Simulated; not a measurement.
# La2PdO3, r2SCAN: a self-consistent calculation at fixed positions

Program: an electronic-structure code (development build), plane waves with its own PAW datasets. The cell is a crystal's, with a point defect. It was generated, and needn't be a real material.

## Input

Lengths are in Å, energies in eV and positions fractional. Keys for the starting density, mixing and convergence are left out.

```yaml
crystal:
  lattice:
    - [-0.002038, 4.092993, -0.00617]
    - [4.087914, -0.002038, 0.002211]
    - [2.039497, 2.055079, -6.400133]
  atoms:
    - { symbol: La, position: [0.339377, 0.344382, 0.294557] }
    - { symbol: La, position: [0.645731, 0.65335, 0.704675] }
    - { symbol: Pd, position: [0.996197, 0.996939, 0.002092] }
    - { symbol: O, position: [0.995417, 0.498871, 0.011322] }
    - { symbol: O, position: [0.748177, 0.252396, 0.502428] }
    - { symbol: O, position: [0.235168, 0.750725, 0.5004] }
kpoints:
  mp_grid: { grid: [5, 5, 3], shift: [0.0, 0.5, 0.0] }
magnetization:
  spin_polarized: false
scf:
  occupations: { method: fermi_dirac }
  lower_state_search: "off"
hamiltonian:
  pseudopotentials: { kind: paw }
  xc: r2scan
basis:
  ecutwfc: 500
```

## Result

- Free energy: -21230.1639 eV per cell, -3538.3607 eV per atom (its zero depends on the PAW datasets)
- Energy extrapolated to zero smearing: -21230.1636 eV per cell
- Valence electrons: 58
- k-points at the start of the run: 38
- Spin: not polarised

Electrons near each atom are the smooth valence density's integral over a sphere (radii in Å: La 1.40, Pd 1.40, O 0.95). The spheres may overlap, only waves up to 11 Å⁻¹ are summed, and the values aren't ionic charges.

| Atom | Electrons |
|---|---|
| La 1 | 8.18 |
| La 2 | 8.19 |
| Pd 3 | 17.41 |
| O 4 | 5.68 |
| O 5 | 5.70 |
| O 6 | 5.70 |

Long-wave Fourier components of the smooth valence density, as its integral over the cell times exp(-iG·r), in electrons:

| h k l | d, Å | Re | Im |
|---|---|---|---|
| 0 0 1 | 6.398 | 5.63 | -0.53 |
| 1 0 1 | 3.902 | 11.2 | -0.45 |
| 0 1 0 | 3.895 | 2.16 | 0.17 |
| 1 0 0 | 3.895 | 12.8 | 0.19 |
| 0 1 1 | 3.893 | 1.54 | 0.35 |
| 0 0 2 | 3.199 | 18.8 | -1.19 |
| 1 0 2 | 2.958 | 23.7 | -0.14 |
| 0 1 -1 | 2.953 | 14.6 | 0.05 |
| 0 1 2 | 2.950 | 14.2 | 0.62 |
| 1 0 -1 | 2.949 | 23.0 | 1.17 |
| 1 -1 0 | 2.894 | 5.57 | -0.30 |
| 1 1 1 | 2.891 | 5.52 | 0.62 |
| 1 -1 1 | 2.639 | 12.9 | 0.49 |
| 1 1 2 | 2.636 | 13.4 | 0.75 |

This state isn't known to be the ground state.
